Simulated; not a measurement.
# Cu6NaSe8, PBEsol: a self-consistent calculation at fixed positions

Program: an electronic-structure code (development build), plane waves with its own PAW datasets. The cell is a known structure type with other elements put in, then strained and with its atoms displaced. It was generated, and needn't be a real material.

## Input

Lengths are in Å, energies in eV and positions fractional. Keys for the starting density, mixing and convergence are left out.

```yaml
crystal:
  lattice:
    - [4.755276, 2.7457, 3.879873]
    - [-4.755775, 2.745845, 3.880382]
    - [-0.000124, -5.489884, 3.878953]
  atoms:
    - { symbol: Cu, position: [0.423939, 0.55197, 0.243224] }
    - { symbol: Cu, position: [0.232323, 0.427879, 0.556304] }
    - { symbol: Cu, position: [0.557485, 0.234009, 0.415685] }
    - { symbol: Cu, position: [0.590349, 0.454831, 0.760752] }
    - { symbol: Cu, position: [0.775768, 0.597841, 0.435844] }
    - { symbol: Cu, position: [0.436377, 0.771536, 0.563242] }
    - { symbol: Na, position: [0.993564, 0.991461, 0.997595] }
    - { symbol: Se, position: [0.751606, 0.372737, 0.122025] }
    - { symbol: Se, position: [0.118479, 0.774129, 0.365045] }
    - { symbol: Se, position: [0.375441, 0.113677, 0.7621] }
    - { symbol: Se, position: [0.247228, 0.628737, 0.872822] }
    - { symbol: Se, position: [0.877716, 0.246901, 0.639286] }
    - { symbol: Se, position: [0.60647, 0.867715, 0.247781] }
    - { symbol: Se, position: [0.22576, 0.233176, 0.22834] }
    - { symbol: Se, position: [0.781556, 0.762152, 0.758478] }
kpoints:
  mp_grid: { grid: [3, 3, 3], shift: [0.5, 0.5, 0.5] }
magnetization:
  spin_polarized: false
scf:
  occupations: { method: fermi_dirac }
  lower_state_search: "off"
hamiltonian:
  pseudopotentials: { kind: paw }
  xc: pbesol
basis:
  ecutwfc: 420
```

## Result

- Free energy: -84401.7504 eV per cell, -5626.7834 eV per atom (its zero depends on the PAW datasets)
- Energy extrapolated to zero smearing: -84401.5386 eV per cell
- Valence electrons: 251
- k-points at the start of the run: 14
- Spin: not polarised

Electrons near each atom are the smooth valence density's integral over a sphere (radii in Å: Cu 1.40, Na 1.40, Se 1.40). The spheres may overlap, only waves up to 11 Å⁻¹ are summed, and the values aren't ionic charges.

| Atom | Electrons |
|---|---|
| Cu 1 | 18.60 |
| Cu 2 | 18.44 |
| Cu 3 | 18.43 |
| Cu 4 | 18.48 |
| Cu 5 | 18.52 |
| Cu 6 | 18.55 |
| Na 7 | 8.36 |
| Se 8 | 14.82 |
| Se 9 | 14.83 |
| Se 10 | 14.73 |
| Se 11 | 14.79 |
| Se 12 | 14.78 |
| Se 13 | 14.92 |
| Se 14 | 14.84 |
| Se 15 | 14.88 |

Long-wave Fourier components of the smooth valence density, as its integral over the cell times exp(-iG·r), in electrons:

| h k l | d, Å | Re | Im |
|---|---|---|---|
| 0 1 0 | 6.724 | -46.4 | 4.76 |
| 1 0 0 | 6.723 | -46.0 | -0.15 |
| 0 0 1 | 6.722 | -49.0 | -2.15 |
| 1 -1 0 | 4.755 | 15.9 | -2.98 |
| 0 1 -1 | 4.755 | 15.3 | -3.93 |
| 1 0 -1 | 4.755 | 19.2 | -3.62 |
| 1 1 0 | 4.753 | 14.8 | -3.21 |
| 0 1 1 | 4.753 | 15.8 | -5.25 |
| 1 0 1 | 4.752 | 14.2 | 4.74 |
| 1 1 -1 | 3.882 | 12.8 | -1.03 |
| 1 -1 -1 | 3.882 | 9.73 | 0.75 |
| 1 -1 1 | 3.882 | 10.2 | -4.27 |
| 1 1 1 | 3.880 | 20.8 | -0.73 |
| 0 2 0 | 3.362 | -29.0 | 0.74 |

This state isn't known to be the ground state.
